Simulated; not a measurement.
# HK3F6, PBE: a self-consistent calculation at fixed positions

Program: an electronic-structure code (development build), plane waves with its own PAW datasets. The cell is a known structure type with other elements put in, at an estimated volume. It was generated, and needn't be a real material.

## Input

Lengths are in Å, energies in eV and positions fractional. Keys for the starting density, mixing and convergence are left out.

```yaml
crystal:
  lattice:
    - [0.0, 4.430361, 4.430361]
    - [4.430361, 0.0, 4.430361]
    - [4.430361, 4.430361, 0.0]
  atoms:
    - { symbol: H, position: [0.0, 0.0, 0.0] }
    - { symbol: K, position: [0.25, 0.25, 0.25] }
    - { symbol: K, position: [0.75, 0.75, 0.75] }
    - { symbol: K, position: [0.5, 0.5, 0.5] }
    - { symbol: F, position: [0.7971, 0.2029, 0.2029] }
    - { symbol: F, position: [0.2029, 0.7971, 0.2029] }
    - { symbol: F, position: [0.2029, 0.7971, 0.7971] }
    - { symbol: F, position: [0.7971, 0.2029, 0.7971] }
    - { symbol: F, position: [0.2029, 0.2029, 0.7971] }
    - { symbol: F, position: [0.7971, 0.7971, 0.2029] }
kpoints:
  mp_grid: { grid: [4, 4, 4], shift: [0.0, 0.0, 0.0] }
magnetization:
  spin_polarized: false
scf:
  occupations: { method: fermi_dirac }
  lower_state_search: "off"
hamiltonian:
  pseudopotentials: { kind: paw }
  xc: pbe
basis:
  ecutwfc: 420
```

## Result

- Free energy: -9478.4004 eV per cell, -947.8400 eV per atom (its zero depends on the PAW datasets)
- Energy extrapolated to zero smearing: -9478.1488 eV per cell
- Valence electrons: 70
- k-points at the start of the run: 8
- Spin: not polarised

Electrons near each atom are the smooth valence density's integral over a sphere (radii in Å: H 0.66, K 1.40, F 0.96). The spheres may overlap, only waves up to 11 Å⁻¹ are summed, and the values aren't ionic charges.

| Atom | Electrons |
|---|---|
| H 1 | 0.28 |
| K 2 | 7.78 |
| K 3 | 7.78 |
| K 4 | 7.88 |
| F 5 | 6.54 |
| F 6 | 6.54 |
| F 7 | 6.54 |
| F 8 | 6.54 |
| F 9 | 6.54 |
| F 10 | 6.54 |

Long-wave Fourier components of the smooth valence density, as its integral over the cell times exp(-iG·r), in electrons:

| h k l | d, Å | Re | Im |
|---|---|---|---|
| 0 0 1 | 5.116 | 5.05 | 0.00 |
| 0 1 0 | 5.116 | 5.05 | 0.00 |
| 1 0 0 | 5.116 | 5.05 | 0.00 |
| 1 1 1 | 5.116 | 5.05 | 0.00 |
| 0 1 1 | 4.430 | 8.93 | 0.00 |
| 1 0 1 | 4.430 | 8.93 | 0.00 |
| 1 1 0 | 4.430 | 8.93 | 0.00 |
| 0 1 -1 | 3.133 | 8.73 | 0.00 |
| 1 0 -1 | 3.133 | 8.73 | 0.00 |
| 1 1 2 | 3.133 | 8.73 | 0.00 |
| 1 2 1 | 3.133 | 8.73 | 0.00 |
| 1 -1 0 | 3.133 | 8.73 | 0.00 |
| 2 1 1 | 3.133 | 8.73 | 0.00 |
| 0 1 2 | 2.672 | -6.21 | 0.00 |

This state isn't known to be the ground state.
